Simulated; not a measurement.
# Ni5F, PBE with on-site exact exchange: a self-consistent calculation at fixed positions

Program: an electronic-structure code (development build), plane waves with its own PAW datasets. The cell is a known structure type with other elements put in, at an estimated volume. It was generated, and needn't be a real material.

## Input

Lengths are in Å, energies in eV and positions fractional. Keys for the starting density, mixing and convergence are left out.

```yaml
crystal:
  lattice:
    - [2.25357799, 3.90330758, 0.0]
    - [-2.25357799, 3.90330758, 0.0]
    - [0.0, 0.0, 3.61808818]
  atoms:
    - { symbol: Ni, position: [0.5, 0.5, 0.5], spin: 1.4 }
    - { symbol: Ni, position: [0.5, 0.0, 0.5], spin: -1.4 }
    - { symbol: Ni, position: [0.0, 0.5, 0.5], spin: 1.4 }
    - { symbol: Ni, position: [0.3333, 0.3334, 0.0], spin: -1.4 }
    - { symbol: Ni, position: [0.6666, 0.6667, 0.0], spin: 1.4 }
    - { symbol: F, position: [0.0, 0.0, 0.0], spin: 0.0 }
  symmetry: { detect: false, time_reversal: true }
kpoints:
  mp_grid: { grid: [5, 5, 5], shift: [0.0, 0.0, 0.5] }
magnetization:
  spin_polarized: true
scf:
  occupations: { method: fermi_dirac }
hamiltonian:
  pseudopotentials: { kind: paw }
  xc: pbe
  hubbard:
    projectors: all-electron-ortho-atomic
    sites: [{ species: Ni, l: d, exx: { coeff: 0.35 } }]
basis:
  ecutwfc: 420
```

## Result

- Free energy: -29921.1507 eV per cell, -4986.8585 eV per atom (its zero depends on the PAW datasets)
- Energy extrapolated to zero smearing: -29921.1311 eV per cell
- Valence electrons: 97
- k-points at the start of the run: 63
- Spin: collinear
- Total spin moment of the cell: about 1.0 μB

Electrons near each atom are the smooth valence density's integral over a sphere (radii in Å: Ni 1.38, F 0.96). The spheres may overlap, only waves up to 11 Å⁻¹ are summed, and the values aren't ionic charges. The spin moments are the program's own, from other spheres that don't overlap.

| Atom | Electrons | Spin moment, μB |
|---|---|---|
| Ni 1 | 18.40 | 0.97 |
| Ni 2 | 18.40 | -0.98 |
| Ni 3 | 18.40 | 0.98 |
| Ni 4 | 18.19 | -0.96 |
| Ni 5 | 18.19 | 0.96 |
| F 6 | 6.62 | 0.00 |

Long-wave Fourier components of the smooth valence density, as its integral over the cell times exp(-iG·r), in electrons:

| h k l | d, Å | Re | Im |
|---|---|---|---|
| 0 1 0 | 3.903 | -24.1 | 0.00 |
| 1 0 0 | 3.903 | -24.1 | 0.00 |
| 1 1 0 | 3.903 | -24.0 | 0.00 |
| 0 0 1 | 3.618 | -8.84 | 0.00 |
| 0 1 1 | 2.654 | 5.17 | 0.01 |
| 0 1 -1 | 2.654 | 5.17 | 0.01 |
| 1 0 1 | 2.654 | 5.17 | -0.01 |
| 1 0 -1 | 2.654 | 5.17 | -0.01 |
| 1 1 1 | 2.654 | 5.24 | 0.00 |
| 1 1 -1 | 2.654 | 5.24 | 0.00 |
| 1 -1 0 | 2.254 | 16.5 | 0.01 |
| 1 2 0 | 2.254 | 16.3 | -0.01 |
| 2 1 0 | 2.254 | 16.3 | 0.01 |
| 0 2 0 | 1.952 | 24.4 | -0.04 |

This state isn't known to be the ground state.
